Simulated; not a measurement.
# AlLiSi, PBE: a self-consistent calculation at fixed positions

Program: an electronic-structure code (development build), plane waves with its own PAW datasets. The cell matches entry 8103924 of the Crystallography Open Database, at 1.027 times its volume per atom.

## Input

Lengths are in Å, energies in eV and positions fractional. Keys for the starting density, mixing and convergence are left out.

```yaml
crystal:
  lattice:
    - [0.0, 2.991531, 2.991531]
    - [2.991531, 0.0, 2.991531]
    - [2.991531, 2.991531, 0.0]
  atoms:
    - { symbol: Al, position: [0.0, 0.0, 0.0] }
    - { symbol: Li, position: [0.5, 0.5, 0.5] }
    - { symbol: Si, position: [0.25, 0.25, 0.25] }
kpoints:
  mp_grid: { grid: [5, 5, 5], shift: [0.0, 0.0, 0.0] }
magnetization:
  spin_polarized: false
scf:
  occupations: { method: fermi_dirac }
  lower_state_search: "off"
hamiltonian:
  pseudopotentials: { kind: paw }
  xc: pbe
basis:
  ecutwfc: 420
```

## Result

- Free energy: -1378.6114 eV per cell, -459.5371 eV per atom (its zero depends on the PAW datasets)
- Energy extrapolated to zero smearing: -1378.6082 eV per cell
- Valence electrons: 10
- k-points at the start of the run: 10
- Spin: not polarised

Electrons near each atom are the smooth valence density's integral over a sphere (radii in Å: Al 1.40, Li 1.40, Si 1.40). The spheres may overlap, only waves up to 11 Å⁻¹ are summed, and the values aren't ionic charges.

| Atom | Electrons |
|---|---|
| Al 1 | 2.04 |
| Li 2 | 2.87 |
| Si 3 | 3.41 |

Long-wave Fourier components of the smooth valence density, as its integral over the cell times exp(-iG·r), in electrons:

| h k l | d, Å | Re | Im |
|---|---|---|---|
| 0 0 1 | 3.454 | -1.18 | -1.60 |
| 0 1 0 | 3.454 | -1.18 | -1.60 |
| 1 0 0 | 3.454 | -1.18 | -1.60 |
| 1 1 1 | 3.454 | -1.18 | 1.60 |
| 0 1 1 | 2.991 | 1.21 | 0.00 |
| 1 0 1 | 2.991 | 1.21 | 0.00 |
| 1 1 0 | 2.991 | 1.21 | 0.00 |
| 0 1 -1 | 2.115 | 1.53 | 0.00 |
| 1 0 -1 | 2.115 | 1.53 | 0.00 |
| 1 1 2 | 2.115 | 1.53 | 0.00 |
| 1 2 1 | 2.115 | 1.53 | 0.00 |
| 1 -1 0 | 2.115 | 1.53 | 0.00 |
| 2 1 1 | 2.115 | 1.53 | 0.00 |
| 0 1 2 | 1.804 | -1.59 | -0.20 |

This state isn't known to be the ground state.
